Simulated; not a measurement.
# CsB6, HSE06: a self-consistent calculation at fixed positions

Program: an electronic-structure code (development build), plane waves with its own PAW datasets. The cell is a known structure type with other elements put in, then strained and with its atoms displaced. It was generated, and needn't be a real material.

## Input

Lengths are in Å, energies in eV and positions fractional. Keys for the starting density, mixing and convergence are left out.

```yaml
crystal:
  lattice:
    - [4.284838, -0.042508, 0.126439]
    - [-0.042508, 4.362974, -0.184164]
    - [0.126439, -0.184164, 4.417881]
  atoms:
    - { symbol: Cs, position: [0.970766, 0.009452, 0.007418] }
    - { symbol: B, position: [0.493972, 0.469956, 0.201544] }
    - { symbol: B, position: [0.467253, 0.512368, 0.839255] }
    - { symbol: B, position: [0.235108, 0.502134, 0.527532] }
    - { symbol: B, position: [0.773321, 0.486016, 0.488037] }
    - { symbol: B, position: [0.491282, 0.244652, 0.534259] }
    - { symbol: B, position: [0.491093, 0.794229, 0.534851] }
kpoints:
  mp_grid: { grid: [3, 3, 3], shift: [0, 0, 0] }
magnetization:
  spin_polarized: false
scf:
  occupations: { method: fermi_dirac, width: 0.0122 }
hamiltonian:
  pseudopotentials: { kind: paw }
  xc: hse06
basis:
  ecutwfc: 420
```

## Result

The hybrid ran on the mesh above. Its free energy and density were then corrected to a 4×4×4 mesh, by adding the change that a PBE run showed between the two meshes.

- Free energy: -6608.5680 eV per cell, -944.0811 eV per atom (its zero depends on the PAW datasets)
- Valence electrons: 27
- k-points at the start of the run: 14
- Spin: not polarised

Electrons near each atom are the smooth valence density's integral over a sphere (radii in Å: Cs 1.40, B 1.15). The spheres may overlap, only waves up to 11 Å⁻¹ are summed, and the values aren't ionic charges.

| Atom | Electrons |
|---|---|
| Cs 1 | 6.83 |
| B 2 | 3.30 |
| B 3 | 3.34 |
| B 4 | 3.53 |
| B 5 | 3.24 |
| B 6 | 3.62 |
| B 7 | 3.12 |

Long-wave Fourier components of the smooth valence density, as its integral over the cell times exp(-iG·r), in electrons:

| h k l | d, Å | Re | Im |
|---|---|---|---|
| 0 0 1 | 4.401 | -1.33 | 0.65 |
| 0 1 0 | 4.351 | -2.37 | -0.79 |
| 1 0 0 | 4.279 | -2.66 | 0.19 |
| 0 1 -1 | 3.231 | 5.08 | 0.04 |
| 1 0 1 | 3.159 | 5.32 | -0.03 |
| 1 -1 0 | 3.076 | 4.96 | 0.84 |
| 1 1 0 | 3.027 | 5.23 | 1.01 |
| 1 0 -1 | 2.984 | 3.59 | 1.11 |
| 0 1 1 | 2.973 | 3.76 | -0.02 |
| 1 -1 1 | 2.648 | 3.14 | 0.41 |
| 1 1 -1 | 2.514 | 3.28 | 0.49 |
| 1 1 1 | 2.474 | 2.78 | -0.01 |
| 1 -1 -1 | 2.411 | 3.43 | 0.85 |
| 0 0 2 | 2.200 | 2.93 | -0.64 |

This state isn't known to be the ground state.
